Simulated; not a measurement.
# Ag5Ba2LaS6, a composed functional: a self-consistent calculation at fixed positions

Program: an electronic-structure code (development build), plane waves with its own PAW datasets. The cell is strained, with displaced atoms. It was generated, and needn't be a real material.

## Input

Lengths are in Å, energies in eV and positions fractional. Keys for the starting density, mixing and convergence are left out.

```yaml
crystal:
  lattice:
    - [0.031932, 4.178651, -0.089365]
    - [6.886937, -2.036815, -0.154242]
    - [1.252858, 0.243212, -10.83711]
  atoms:
    - { symbol: Ag, position: [0.071329, 0.050619, 0.737004] }
    - { symbol: Ag, position: [0.005975, 0.97497, 0.238838] }
    - { symbol: Ag, position: [0.059593, 0.0247, 0.000785] }
    - { symbol: Ba, position: [0.221746, 0.497025, 0.305759] }
    - { symbol: Ba, position: [0.729523, 0.516027, 0.707085] }
    - { symbol: La, position: [0.530877, 0.005995, 0.502884] }
    - { symbol: S, position: [0.134279, 0.280178, 0.901874] }
    - { symbol: S, position: [0.866974, 0.682953, 0.092789] }
    - { symbol: S, position: [0.13597, 0.253193, 0.555793] }
    - { symbol: S, position: [0.848556, 0.766602, 0.446769] }
    - { symbol: Ag, position: [0.429503, 0.703859, 0.955001] }
    - { symbol: Ag, position: [0.702207, 0.341316, 0.035293] }
    - { symbol: S, position: [0.410304, 0.853459, 0.741083] }
    - { symbol: S, position: [0.595813, 0.163065, 0.248542] }
kpoints:
  mp_grid: { grid: [5, 3, 2], shift: [0.5, 0.0, 0.5] }
magnetization:
  spin_polarized: false
scf:
  occupations: { method: fermi_dirac, width: 0.0172 }
  lower_state_search: "off"
hamiltonian:
  pseudopotentials: { kind: paw }
  xc: { exchange: { pbe: 0.64, slater: 0.36 }, correlation: pbe }
basis:
  ecutwfc: 420
```

## Result

- Free energy: -60831.6811 eV per cell, -4345.1201 eV per atom (its zero depends on the PAW datasets)
- Energy extrapolated to zero smearing: -60831.6811 eV per cell
- Valence electrons: 162
- k-points at the start of the run: 15
- Spin: not polarised

Electrons near each atom are the smooth valence density's integral over a sphere (radii in Å: Ag 1.40, Ba 1.40, La 1.40, S 1.32). The spheres may overlap, only waves up to 11 Å⁻¹ are summed, and the values aren't ionic charges.

| Atom | Electrons |
|---|---|
| Ag 1 | 18.40 |
| Ag 2 | 18.21 |
| Ag 3 | 18.65 |
| Ba 4 | 7.36 |
| Ba 5 | 7.36 |
| La 6 | 8.38 |
| S 7 | 5.96 |
| S 8 | 5.41 |
| S 9 | 5.52 |
| S 10 | 5.45 |
| Ag 11 | 18.08 |
| Ag 12 | 18.14 |
| S 13 | 5.54 |
| S 14 | 5.44 |

Long-wave Fourier components of the smooth valence density, as the integral over the cell of the density times exp(-iG·r), in electrons:

| h k l | d, Å | Re | Im |
|---|---|---|---|
| 0 0 1 | 10.789 | 36.5 | 1.61 |
| 0 1 0 | 6.834 | 32.8 | -3.74 |
| 0 1 1 | 6.187 | -4.05 | 0.10 |
| 0 1 -1 | 5.433 | -3.43 | -1.27 |
| 0 0 2 | 5.395 | 10.8 | -3.39 |
| 0 1 2 | 4.564 | -26.5 | -3.14 |
| 1 0 0 | 4.004 | 22.1 | -3.03 |
| 1 -1 0 | 3.983 | 29.5 | -3.69 |
| 0 1 -2 | 3.967 | -4.37 | 4.04 |
| 1 0 1 | 3.859 | 12.3 | -3.78 |
| 1 -1 -1 | 3.737 | 11.8 | -6.03 |
| 1 -1 1 | 3.735 | -0.29 | 0.81 |
| 1 0 -1 | 3.656 | -8.50 | 7.43 |
| 0 0 3 | 3.596 | 32.3 | 1.35 |

This state isn't known to be the ground state.
